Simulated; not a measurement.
# CuGa6, PBE +U with spin-orbit coupling: a self-consistent calculation at fixed positions

Program: an electronic-structure code (development build), plane waves with its own PAW datasets. The cell is a known structure type with other elements put in, then strained and with its atoms displaced. It was generated, and needn't be a real material.

## Input

Lengths are in Å, energies in eV and positions fractional. Keys for the starting density, mixing and convergence are left out.

```yaml
crystal:
  lattice:
    - [4.901704, 0.077, -0.089409]
    - [0.077, 4.712837, -0.071094]
    - [-0.089409, -0.071094, 4.95719]
  atoms:
    - { symbol: Cu, position: [0.000639, 0.023513, 0.000439], spin: 1, spin_axis: [-0.01803, -0.01434, 0.99973] }
    - { symbol: Ga, position: [0.198301, 0.49359, 0.494291] }
    - { symbol: Ga, position: [0.526496, 0.191145, 0.505092] }
    - { symbol: Ga, position: [0.820328, 0.492813, 0.508737] }
    - { symbol: Ga, position: [0.466647, 0.793705, 0.491151] }
    - { symbol: Ga, position: [0.482152, 0.496886, 0.206823] }
    - { symbol: Ga, position: [0.501742, 0.491838, 0.813739] }
kpoints:
  mp_grid: { grid: [4, 4, 4], shift: [0.0, 0.0, 0.0] }
magnetization:
  noncollinear: true
  spin_orbit: true
scf:
  occupations: { method: fermi_dirac }
hamiltonian:
  pseudopotentials: { kind: paw_fr }
  xc: pbe
  hubbard:
    projectors: all-electron-ortho-atomic
    sites: [{ species: Cu, l: d, u_eff: 4.37 }]
basis:
  ecutwfc: 420
```

## Result

- Free energy: -29302.0602 eV per cell, -4186.0086 eV per atom (its zero depends on the PAW datasets)
- Energy extrapolated to zero smearing: -29302.0152 eV per cell
- Valence electrons: 97
- k-points at the start of the run: 64
- Spin: spinor wavefunctions, with every site's spin moment under 0.01 μB

Electrons near each atom are the smooth valence density's integral over a sphere (radii in Å: Cu 1.40, Ga 1.40). The spheres may overlap, only waves up to 11 Å⁻¹ are summed, and the values aren't ionic charges.

| Atom | Electrons |
|---|---|
| Cu 1 | 17.87 |
| Ga 2 | 14.27 |
| Ga 3 | 14.03 |
| Ga 4 | 13.74 |
| Ga 5 | 14.12 |
| Ga 6 | 14.00 |
| Ga 7 | 13.64 |

Eigenvalues of the Hubbard occupation matrices (spin and orbital together):

- Cu 1 3d: 0.99 0.99 0.99 0.99 1.00 1.00 1.00 1.00 1.00 1.00

Long-wave Fourier components of the smooth valence density, as its integral over the cell times exp(-iG·r), in electrons:

| h k l | d, Å | Re | Im |
|---|---|---|---|
| 0 0 1 | 4.953 | -20.3 | -0.58 |
| 1 0 0 | 4.897 | -18.8 | -2.16 |
| 0 1 0 | 4.710 | -20.4 | -3.88 |
| 1 0 -1 | 3.546 | 23.3 | -0.12 |
| 0 1 -1 | 3.463 | 21.1 | -2.15 |
| 1 1 0 | 3.449 | 24.8 | -0.71 |
| 1 0 1 | 3.422 | 18.7 | 1.21 |
| 0 1 1 | 3.365 | 23.0 | -1.79 |
| 1 -1 0 | 3.343 | 17.7 | 3.48 |
| 1 1 -1 | 2.893 | 28.3 | -1.24 |
| 1 -1 -1 | 2.776 | 32.0 | 1.59 |
| 1 1 1 | 2.771 | 29.1 | -2.11 |
| 1 -1 1 | 2.766 | 37.3 | 0.68 |
| 0 0 2 | 2.477 | 33.0 | 1.64 |

This state isn't known to be the ground state.
